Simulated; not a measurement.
# YMn6Ge6, r2SCAN: a self-consistent calculation at fixed positions

Program: an electronic-structure code (development build), plane waves with its own PAW datasets. The cell is a known structure type with other elements put in, at an estimated volume. It was generated, and needn't be a real material.

## Input

Lengths are in Å, energies in eV and positions fractional. Keys for the starting density, mixing and convergence are left out.

```yaml
crystal:
  lattice:
    - [2.614045, 4.527654, 0.0]
    - [-2.614045, 4.527654, 0.0]
    - [0.0, 0.0, 8.160482]
  atoms:
    - { symbol: "Y", position: [0.0, 0.0, 0.0] }
    - { symbol: Mn, position: [0.5, 0.5, 0.248] }
    - { symbol: Mn, position: [0.5, 0.0, 0.248] }
    - { symbol: Mn, position: [0.0, 0.5, 0.248] }
    - { symbol: Mn, position: [0.0, 0.5, 0.752] }
    - { symbol: Mn, position: [0.5, 0.0, 0.752] }
    - { symbol: Mn, position: [0.5, 0.5, 0.752] }
    - { symbol: Ge, position: [0.3333, 0.3334, 0.5] }
    - { symbol: Ge, position: [0.6666, 0.6667, 0.5] }
    - { symbol: Ge, position: [0.3333, 0.3334, 0.0] }
    - { symbol: Ge, position: [0.6666, 0.6667, 0.0] }
    - { symbol: Ge, position: [0.0, 0.0, 0.344] }
    - { symbol: Ge, position: [0.0, 0.0, 0.656] }
kpoints:
  mp_grid: { grid: [4, 4, 3], shift: [0.0, 0.0, 0.0] }
magnetization:
  spin_polarized: false
scf:
  occupations: { method: fermi_dirac, width: 0.0206 }
  lower_state_search: "off"
hamiltonian:
  pseudopotentials: { kind: paw }
  xc: r2scan
basis:
  ecutwfc: 500
```

## Result

- Free energy: -53099.6374 eV per cell, -4084.5875 eV per atom (its zero depends on the PAW datasets)
- Energy extrapolated to zero smearing: -53099.6258 eV per cell
- Valence electrons: 185
- k-points at the start of the run: 14
- Spin: not polarised

Electrons near each atom are the smooth valence density's integral over a sphere (radii in Å: Y 1.40, Mn 1.40, Ge 1.40). The spheres may overlap, only waves up to 11 Å⁻¹ are summed, and the values aren't ionic charges.

| Atom | Electrons |
|---|---|
| Y 1 | 8.92 |
| Mn 2 | 14.75 |
| Mn 3 | 14.75 |
| Mn 4 | 14.75 |
| Mn 5 | 14.75 |
| Mn 6 | 14.75 |
| Mn 7 | 14.75 |
| Ge 8 | 13.07 |
| Ge 9 | 13.07 |
| Ge 10 | 13.28 |
| Ge 11 | 13.28 |
| Ge 12 | 13.01 |
| Ge 13 | 13.01 |

Long-wave Fourier components of the smooth valence density, as its integral over the cell times exp(-iG·r), in electrons:

| h k l | d, Å | Re | Im |
|---|---|---|---|
| 0 0 1 | 8.161 | -3.84 | 0.00 |
| 0 1 0 | 4.528 | -17.6 | 0.01 |
| 1 0 0 | 4.528 | -17.6 | -0.01 |
| 1 1 0 | 4.528 | -17.6 | 0.00 |
| 0 0 2 | 4.080 | -29.7 | 0.00 |
| 0 1 1 | 3.959 | -5.78 | 0.00 |
| 0 1 -1 | 3.959 | -5.78 | 0.00 |
| 1 0 1 | 3.959 | -5.78 | 0.00 |
| 1 0 -1 | 3.959 | -5.78 | 0.00 |
| 1 1 1 | 3.959 | -5.78 | 0.00 |
| 1 1 -1 | 3.959 | -5.78 | 0.00 |
| 0 1 2 | 3.031 | -0.57 | 0.01 |
| 0 1 -2 | 3.031 | -0.57 | 0.01 |
| 1 0 2 | 3.031 | -0.57 | -0.01 |

This state isn't known to be the ground state.
